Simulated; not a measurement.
# SrGaHSi, r2SCAN: a self-consistent calculation at fixed positions

Program: an electronic-structure code (development build), plane waves with its own PAW datasets. The cell is disordered. It was generated, and needn't be a real material.

## Input

Lengths are in Å, energies in eV and positions fractional. Keys for the starting density, mixing and convergence are left out.

```yaml
crystal:
  lattice:
    - [4.538828, 0.298419, -0.293497]
    - [1.061692, 4.728338, 0.315455]
    - [-0.255924, -0.081063, 3.81129]
  atoms:
    - { symbol: Sr, position: [0.39085, 0.566514, 0.750185] }
    - { symbol: Ga, position: [0.751781, 0.866473, 0.296261] }
    - { symbol: H, position: [0.781478, 0.422748, 0.327479] }
    - { symbol: Si, position: [0.036024, 0.154123, 0.95927] }
kpoints:
  mp_grid: { grid: [4, 4, 5], shift: [0.0, 0.0, 0.5] }
magnetization:
  spin_polarized: false
scf:
  occupations: { method: fermi_dirac }
  lower_state_search: "off"
hamiltonian:
  pseudopotentials: { kind: paw }
  xc: r2scan
basis:
  ecutwfc: 500
```

## Result

- Free energy: -7999.5119 eV per cell, -1999.8780 eV per atom (its zero depends on the PAW datasets)
- Energy extrapolated to zero smearing: -7999.4800 eV per cell
- Valence electrons: 28
- k-points at the start of the run: 42
- Spin: not polarised

Electrons near each atom are the smooth valence density's integral over a sphere (radii in Å: Sr 1.40, Ga 1.40, H 0.66, Si 1.40). The spheres may overlap, only waves up to 11 Å⁻¹ are summed, and the values aren't ionic charges.

| Atom | Electrons |
|---|---|
| Sr 1 | 8.14 |
| Ga 2 | 11.87 |
| H 3 | 0.57 |
| Si 4 | 3.05 |

Long-wave Fourier components of the smooth valence density, as the integral over the cell of the density times exp(-iG·r), in electrons:

| h k l | d, Å | Re | Im |
|---|---|---|---|
| 0 1 0 | 4.655 | 1.70 | 8.56 |
| 1 0 0 | 4.332 | -2.61 | 6.92 |
| 0 0 1 | 3.778 | -1.51 | -4.06 |
| 1 1 0 | 3.745 | -0.99 | 5.90 |
| 1 0 -1 | 3.079 | -11.5 | 0.31 |
| 0 1 1 | 3.038 | 3.73 | -12.2 |
| 0 1 -1 | 2.838 | -5.45 | 6.49 |
| 1 -1 0 | 2.800 | 8.64 | 9.50 |
| 1 1 -1 | 2.759 | -2.05 | -12.0 |
| 1 0 1 | 2.661 | 11.7 | -5.93 |
| 1 1 1 | 2.571 | 5.82 | 7.56 |
| 1 -1 -1 | 2.412 | -2.81 | 2.77 |
| 1 2 0 | 2.346 | -11.5 | -0.03 |
| 0 2 0 | 2.327 | 1.52 | 5.60 |

This state isn't known to be the ground state.
